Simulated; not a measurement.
# TaAl3, r2SCAN: a self-consistent calculation at fixed positions

Program: an electronic-structure code (development build), plane waves with its own PAW datasets. The cell is strained, with displaced atoms. It was generated, and needn't be a real material.

## Input

Lengths are in Å, energies in eV and positions fractional. Keys for the starting density, mixing and convergence are left out.

```yaml
crystal:
  lattice:
    - [0.000167, 3.945791, -0.009032]
    - [3.905904, 0.000167, -0.001479]
    - [1.95468, 1.98302, -4.366897]
  atoms:
    - { symbol: Ta, position: [0.603805, 0.518271, 0.903144] }
    - { symbol: Al, position: [0.091013, 0.045209, 0.971762] }
    - { symbol: Al, position: [0.835545, 0.270117, 0.508599] }
    - { symbol: Al, position: [0.275635, 0.814021, 0.498069] }
kpoints:
  mp_grid: { grid: [5, 5, 4], shift: [0.0, 0.0, 0.5] }
magnetization:
  spin_polarized: false
scf:
  occupations: { method: fermi_dirac, width: 0.055 }
  lower_state_search: "off"
hamiltonian:
  pseudopotentials: { kind: paw }
  xc: r2scan
basis:
  ecutwfc: 500
```

## Result

- Free energy: -11565.4209 eV per cell, -2891.3552 eV per atom (its zero depends on the PAW datasets)
- Energy extrapolated to zero smearing: -11565.4183 eV per cell
- Valence electrons: 22
- k-points at the start of the run: 50
- Spin: not polarised

Electrons near each atom are the smooth valence density's integral over a sphere (radii in Å: Ta 1.40, Al 1.40). The spheres may overlap, only waves up to 11 Å⁻¹ are summed, and the values aren't ionic charges.

| Atom | Electrons |
|---|---|
| Ta 1 | 11.38 |
| Al 2 | 2.27 |
| Al 3 | 2.40 |
| Al 4 | 2.33 |

Long-wave Fourier components of the smooth valence density, as its integral over the cell times exp(-iG·r), in electrons:

| h k l | d, Å | Re | Im |
|---|---|---|---|
| 0 0 1 | 4.362 | 6.09 | 5.68 |
| 1 0 1 | 3.601 | -7.58 | 0.11 |
| 1 0 0 | 3.589 | -5.21 | 4.24 |
| 0 1 1 | 3.566 | -6.25 | -3.90 |
| 0 1 0 | 3.564 | -6.76 | 0.54 |
| 1 1 1 | 2.776 | 5.60 | -0.71 |
| 1 -1 0 | 2.776 | 4.82 | -3.15 |
| 1 0 2 | 2.346 | -3.69 | -2.48 |
| 1 1 2 | 2.346 | 4.12 | 1.94 |
| 1 -1 1 | 2.345 | 4.63 | 0.33 |
| 1 -1 -1 | 2.339 | 1.85 | -4.09 |
| 1 1 0 | 2.338 | 3.27 | -3.18 |
| 1 0 -1 | 2.336 | -1.34 | 4.20 |
| 0 1 2 | 2.333 | -1.91 | -3.95 |

This state isn't known to be the ground state.
